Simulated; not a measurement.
# Pt2Dy2, PBE: a self-consistent calculation at fixed positions

Program: an electronic-structure code (development build), plane waves with its own PAW datasets. The cell is a known structure type with other elements put in, at an estimated volume. It was generated, and needn't be a real material.

## Input

Lengths are in Å, energies in eV and positions fractional. Keys for the starting density, mixing and convergence are left out.

```yaml
crystal:
  lattice:
    - [3.61362676, 0.0, 3.61362676]
    - [0.0, 3.61362676, 0.0]
    - [3.61362676, 0.0, -3.61362676]
  atoms:
    - { symbol: Pt, position: [0.0, 0.0, 0.0] }
    - { symbol: Pt, position: [0.5, 0.0, 0.5] }
    - { symbol: Dy, position: [0.0, 0.5, 0.5], spin: 5.0 }
    - { symbol: Dy, position: [0.5, 0.5, 0.0], spin: 5.0 }
kpoints:
  mp_grid: { grid: [4, 5, 4], shift: [0.5, 0.5, 0.5] }
magnetization:
  spin_polarized: true
scf:
  occupations: { method: fermi_dirac }
hamiltonian:
  pseudopotentials: { kind: paw }
  xc: pbe
basis:
  ecutwfc: 420
```

## Result

- Free energy: -46261.2628 eV per cell, -11565.3157 eV per atom (its zero depends on the PAW datasets)
- Energy extrapolated to zero smearing: -46261.0995 eV per cell
- Valence electrons: 76
- k-points at the start of the run: 40 (the crystal's symmetry wasn't imposed)
- Spin: collinear
- Total spin moment of the cell: about 9.3 μB

Electrons near each atom are the smooth valence density's integral over a sphere (radii in Å: Pt 1.40, Dy 1.40). The spheres may overlap, only waves up to 11 Å⁻¹ are summed, and the values aren't ionic charges. The spin moments are the program's own, from other spheres that don't overlap.

| Atom | Electrons | Spin moment, μB |
|---|---|---|
| Pt 1 | 16.90 | -0.01 |
| Pt 2 | 16.90 | -0.01 |
| Dy 3 | 17.75 | 4.66 |
| Dy 4 | 17.75 | 4.66 |

Long-wave Fourier components of the smooth valence density, as the integral over the cell of the density times exp(-iG·r), in electrons:

| h k l | d, Å | Re | Im |
|---|---|---|---|
| 1 0 -1 | 3.614 | -2.93 | 0.00 |
| 0 1 0 | 3.614 | -2.97 | 0.00 |
| 1 0 1 | 3.614 | -2.93 | 0.00 |
| 0 0 2 | 2.555 | 40.5 | 0.00 |
| 1 1 1 | 2.555 | 40.4 | 0.00 |
| 1 1 -1 | 2.555 | 40.4 | 0.00 |
| 1 -1 1 | 2.555 | 40.4 | 0.00 |
| 1 -1 -1 | 2.555 | 40.4 | 0.00 |
| 2 0 0 | 2.555 | 40.5 | 0.00 |
| 0 1 2 | 2.086 | -4.69 | 0.00 |
| 0 1 -2 | 2.086 | -4.69 | 0.00 |
| 2 1 0 | 2.086 | -4.67 | 0.00 |
| 2 -1 0 | 2.086 | -4.67 | 0.00 |
| 2 0 -2 | 1.807 | 25.5 | 0.00 |

This state isn't known to be the ground state. An open f shell has many self-consistent states, and a run often ends in a higher one.
